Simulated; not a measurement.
# TlSc3Si, a composed functional: a self-consistent calculation at fixed positions

Program: an electronic-structure code (development build), plane waves with its own PAW datasets. The cell is a known structure type with other elements put in, at an estimated volume. It was generated, and needn't be a real material.

## Input

Lengths are in Å, energies in eV and positions fractional. Keys for the starting density, mixing and convergence are left out.

```yaml
crystal:
  lattice:
    - [4.684392, 0.0, 0.0]
    - [0.0, 4.684392, 0.0]
    - [0.0, 0.0, 4.684392]
  atoms:
    - { symbol: Tl, position: [0.0, 0.0, 0.0] }
    - { symbol: Sc, position: [0.0, 0.5, 0.5] }
    - { symbol: Sc, position: [0.5, 0.0, 0.5] }
    - { symbol: Sc, position: [0.5, 0.5, 0.0] }
    - { symbol: Si, position: [0.5, 0.5, 0.5] }
kpoints:
  mp_grid: { grid: [4, 4, 4], shift: [0.0, 0.0, 0.0] }
magnetization:
  spin_polarized: false
scf:
  occupations: { method: fermi_dirac }
  lower_state_search: "off"
hamiltonian:
  pseudopotentials: { kind: paw }
  xc: { exchange: r2scan, correlation: pbe }
basis:
  ecutwfc: 500
```

## Result

- Free energy: -18517.9366 eV per cell, -3703.5873 eV per atom (its zero depends on the PAW datasets)
- Energy extrapolated to zero smearing: -18517.8983 eV per cell
- Valence electrons: 50
- k-points at the start of the run: 10
- Spin: not polarised

Electrons near each atom are the smooth valence density's integral over a sphere (radii in Å: Tl 1.40, Sc 1.40, Si 1.40). The spheres may overlap, only waves up to 11 Å⁻¹ are summed, and the values aren't ionic charges.

| Atom | Electrons |
|---|---|
| Tl 1 | 11.39 |
| Sc 2 | 9.74 |
| Sc 3 | 9.74 |
| Sc 4 | 9.74 |
| Si 5 | 4.42 |

Long-wave Fourier components of the smooth valence density, as its integral over the cell times exp(-iG·r), in electrons:

| h k l | d, Å | Re | Im |
|---|---|---|---|
| 0 0 1 | 4.684 | -1.17 | 0.00 |
| 0 1 0 | 4.684 | -1.17 | 0.00 |
| 1 0 0 | 4.684 | -1.17 | 0.00 |
| 0 1 1 | 3.312 | 2.53 | 0.00 |
| 0 1 -1 | 3.312 | 2.53 | 0.00 |
| 1 0 1 | 3.312 | 2.53 | 0.00 |
| 1 0 -1 | 3.312 | 2.53 | 0.00 |
| 1 1 0 | 3.312 | 2.53 | 0.00 |
| 1 -1 0 | 3.312 | 2.53 | 0.00 |
| 1 1 1 | 2.704 | 22.5 | 0.00 |
| 1 1 -1 | 2.704 | 22.5 | 0.00 |
| 1 -1 1 | 2.704 | 22.5 | 0.00 |
| 1 -1 -1 | 2.704 | 22.5 | 0.00 |
| 0 0 2 | 2.342 | 20.1 | 0.00 |

This state isn't known to be the ground state.
